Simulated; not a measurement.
# Ga6, r2SCAN: a self-consistent calculation at fixed positions

Program: an electronic-structure code (development build), plane waves with its own PAW datasets. The cell is a known structure type with other elements put in, then strained and with its atoms displaced. It was generated, and needn't be a real material.

## Input

Lengths are in Å, energies in eV and positions fractional. Keys for the starting density, mixing and convergence are left out.

```yaml
crystal:
  lattice:
    - [4.444641, 0.071856, -0.013084]
    - [-2.160091, 3.742128, 0.095155]
    - [-0.021034, 0.164497, 7.006276]
  atoms:
    - { symbol: Ga, position: [0.007748, 0.991942, 0.252758] }
    - { symbol: Ga, position: [0.008422, 0.013, 0.74717] }
    - { symbol: Ga, position: [0.33415, 0.657122, 0.451995] }
    - { symbol: Ga, position: [0.668156, 0.34093, 0.94076] }
    - { symbol: Ga, position: [0.345099, 0.656252, 0.056866] }
    - { symbol: Ga, position: [0.654047, 0.334226, 0.555599] }
kpoints:
  mp_grid: { grid: [5, 5, 3], shift: [0.5, 0.0, 0.5] }
magnetization:
  spin_polarized: false
scf:
  occupations: { method: fermi_dirac }
  lower_state_search: "off"
hamiltonian:
  pseudopotentials: { kind: paw }
  xc: r2scan
basis:
  ecutwfc: 500
```

## Result

- Free energy: -22740.8941 eV per cell, -3790.1490 eV per atom (its zero depends on the PAW datasets)
- Energy extrapolated to zero smearing: -22740.8584 eV per cell
- Valence electrons: 78
- k-points at the start of the run: 38
- Spin: not polarised

Electrons near each atom are the smooth valence density's integral over a sphere (radii in Å: Ga 1.40). The spheres may overlap, only waves up to 11 Å⁻¹ are summed, and the values aren't ionic charges.

| Atom | Electrons |
|---|---|
| Ga 1 | 11.74 |
| Ga 2 | 11.75 |
| Ga 3 | 12.00 |
| Ga 4 | 11.98 |
| Ga 5 | 11.96 |
| Ga 6 | 12.02 |

Long-wave Fourier components of the smooth valence density, as its integral over the cell times exp(-iG·r), in electrons:

| h k l | d, Å | Re | Im |
|---|---|---|---|
| 0 0 1 | 7.000 | -0.73 | 0.71 |
| 1 0 0 | 3.885 | -1.41 | -0.99 |
| 1 -1 0 | 3.775 | 2.83 | -0.37 |
| 0 1 0 | 3.773 | -1.67 | -0.71 |
| 0 0 2 | 3.500 | 10.7 | -0.54 |
| 1 0 1 | 3.423 | -11.1 | 0.61 |
| 0 1 1 | 3.389 | 11.7 | -0.03 |
| 1 0 -1 | 3.371 | 10.9 | 1.11 |
| 1 -1 -1 | 3.364 | -10.5 | 0.85 |
| 1 -1 1 | 3.282 | 10.4 | -0.07 |
| 0 1 -1 | 3.258 | -12.6 | 0.22 |
| 0 1 2 | 2.629 | -30.0 | 0.64 |
| 1 0 2 | 2.624 | -31.4 | 1.26 |
| 1 -1 -2 | 2.605 | -28.6 | 1.80 |

This state isn't known to be the ground state.
